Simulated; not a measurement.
# Ge2Co2S8Li4, a composed functional: a self-consistent calculation at fixed positions

Program: an electronic-structure code (development build), plane waves with its own PAW datasets. The cell is a known structure type with other elements put in, at an estimated volume. It was generated, and needn't be a real material.

## Input

Lengths are in Å, energies in eV and positions fractional. Keys for the starting density, mixing and convergence are left out.

```yaml
crystal:
  lattice:
    - [6.23078411, 0.0, 0.0]
    - [0.0, 6.54367648, 0.0]
    - [-0.09593384, 0.0, 7.85183068]
  atoms:
    - { symbol: Ge, position: [0.8108, 0.3221, 0.0222] }
    - { symbol: Ge, position: [0.3108, 0.6779, 0.5222] }
    - { symbol: Co, position: [0.3098, 0.1776, 0.7667] }
    - { symbol: Co, position: [0.8098, 0.8224, 0.2667] }
    - { symbol: S, position: [0.1709, 0.3152, 0.0132] }
    - { symbol: S, position: [0.6709, 0.6848, 0.5132] }
    - { symbol: S, position: [0.6824, 0.1812, 0.7831] }
    - { symbol: S, position: [0.1824, 0.8188, 0.2831] }
    - { symbol: S, position: [0.6945, 0.648, 0.0291] }
    - { symbol: S, position: [0.1945, 0.352, 0.5291] }
    - { symbol: S, position: [0.6965, 0.1572, 0.2561] }
    - { symbol: S, position: [0.1965, 0.8428, 0.7561] }
    - { symbol: Li, position: [0.307, 0.173, 0.287] }
    - { symbol: Li, position: [0.807, 0.827, 0.787] }
    - { symbol: Li, position: [0.314, 0.672, 0.995] }
    - { symbol: Li, position: [0.814, 0.328, 0.495] }
kpoints:
  mp_grid: { grid: [3, 3, 3], shift: [0.0, 0.5, 0.5] }
magnetization:
  spin_polarized: false
scf:
  occupations: { method: fermi_dirac, width: 0.0416 }
  lower_state_search: "off"
hamiltonian:
  pseudopotentials: { kind: paw }
  xc: { exchange: r2scan, correlation: pbe }
basis:
  ecutwfc: 500
```

## Result

- Free energy: -26945.0515 eV per cell, -1684.0657 eV per atom (its zero depends on the PAW datasets)
- Energy extrapolated to zero smearing: -26944.9886 eV per cell
- Valence electrons: 122
- k-points at the start of the run: 10
- Spin: not polarised

Electrons near each atom are the smooth valence density's integral over a sphere (radii in Å: Ge 1.40, Co 1.39, S 1.32, Li 1.40). The spheres may overlap, only waves up to 11 Å⁻¹ are summed, and the values aren't ionic charges.

| Atom | Electrons |
|---|---|
| Ge 1 | 13.26 |
| Ge 2 | 13.26 |
| Co 3 | 16.52 |
| Co 4 | 16.52 |
| S 5 | 5.42 |
| S 6 | 5.42 |
| S 7 | 5.41 |
| S 8 | 5.41 |
| S 9 | 5.45 |
| S 10 | 5.45 |
| S 11 | 5.44 |
| S 12 | 5.44 |
| Li 13 | 2.88 |
| Li 14 | 2.88 |
| Li 15 | 2.86 |
| Li 16 | 2.86 |

Long-wave Fourier components of the smooth valence density, as its integral over the cell times exp(-iG·r), in electrons:

| h k l | d, Å | Re | Im |
|---|---|---|---|
| 0 1 0 | 6.544 | 2.48 | 0.00 |
| 0 1 1 | 5.027 | 20.7 | -21.2 |
| 0 1 -1 | 5.027 | -20.7 | -21.2 |
| 1 0 -1 | 4.910 | -21.1 | 28.2 |
| 1 0 1 | 4.852 | 34.3 | 6.09 |
| 1 1 0 | 4.512 | -5.00 | 1.27 |
| 1 -1 0 | 4.512 | 5.00 | -1.27 |
| 1 1 -1 | 3.927 | -12.1 | -5.24 |
| 1 -1 -1 | 3.927 | -12.1 | -5.24 |
| 0 0 2 | 3.926 | -6.20 | 1.64 |
| 1 1 1 | 3.897 | 5.62 | -12.0 |
| 1 -1 1 | 3.897 | 5.62 | -12.0 |
| 0 1 2 | 3.366 | -35.3 | 8.63 |
| 0 1 -2 | 3.366 | -35.3 | -8.63 |

This state isn't known to be the ground state.
